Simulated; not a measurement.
# K4I3Br, PBE0: a self-consistent calculation at fixed positions

Program: an electronic-structure code (development build), plane waves with its own PAW datasets. The cell is a known structure type with other elements put in, at an estimated volume. It was generated, and needn't be a real material.

## Input

Lengths are in Å, energies in eV and positions fractional. Keys for the starting density, mixing and convergence are left out.

```yaml
crystal:
  lattice:
    - [7.116531, 0.0, 0.0]
    - [0.0, 7.116531, 0.0]
    - [0.0, 0.0, 7.116531]
  atoms:
    - { symbol: K, position: [0.0, 0.0, 0.0] }
    - { symbol: K, position: [0.5, 0.5, 0.0] }
    - { symbol: K, position: [0.5, 0.0, 0.5] }
    - { symbol: K, position: [0.0, 0.5, 0.5] }
    - { symbol: I, position: [0.0, 0.5, 0.0] }
    - { symbol: I, position: [0.0, 0.0, 0.5] }
    - { symbol: I, position: [0.5, 0.0, 0.0] }
    - { symbol: Br, position: [0.5, 0.5, 0.5] }
kpoints:
  mp_grid: { grid: [2, 2, 2], shift: [0, 0, 0] }
magnetization:
  spin_polarized: false
scf:
  occupations: { method: fermi_dirac, width: 0.0511 }
hamiltonian:
  pseudopotentials: { kind: paw }
  xc: pbe0
basis:
  ecutwfc: 420
```

## Result

The hybrid ran on the mesh above. Its free energy and density were then corrected to a 3×3×3 mesh, by adding the change that a PBE run showed between the two meshes.

- Free energy: -31503.7808 eV per cell, -3937.9726 eV per atom (its zero depends on the PAW datasets)
- Valence electrons: 94
- k-points at the start of the run: 4
- Spin: not polarised

Electrons near each atom are the smooth valence density's integral over a sphere (radii in Å: K 1.40, I 1.40, Br 1.40). The spheres may overlap, only waves up to 11 Å⁻¹ are summed, and the values aren't ionic charges.

| Atom | Electrons |
|---|---|
| K 1 | 7.82 |
| K 2 | 7.81 |
| K 3 | 7.81 |
| K 4 | 7.81 |
| I 5 | 15.14 |
| I 6 | 15.14 |
| I 7 | 15.14 |
| Br 8 | 6.08 |

Long-wave Fourier components of the smooth valence density, as its integral over the cell times exp(-iG·r), in electrons:

| h k l | d, Å | Re | Im |
|---|---|---|---|
| 0 0 1 | 7.117 | 9.26 | 0.00 |
| 0 1 0 | 7.117 | 9.26 | 0.00 |
| 1 0 0 | 7.117 | 9.26 | 0.00 |
| 0 1 1 | 5.032 | -8.67 | 0.00 |
| 0 1 -1 | 5.032 | -8.67 | 0.00 |
| 1 0 1 | 5.032 | -8.67 | 0.00 |
| 1 0 -1 | 5.032 | -8.67 | 0.00 |
| 1 1 0 | 5.032 | -8.67 | 0.00 |
| 1 -1 0 | 5.032 | -8.67 | 0.00 |
| 1 1 1 | 4.109 | -17.5 | 0.00 |
| 1 1 -1 | 4.109 | -17.5 | 0.00 |
| 1 -1 1 | 4.109 | -17.5 | 0.00 |
| 1 -1 -1 | 4.109 | -17.5 | 0.00 |
| 0 0 2 | 3.558 | 61.7 | 0.00 |

This state isn't known to be the ground state.
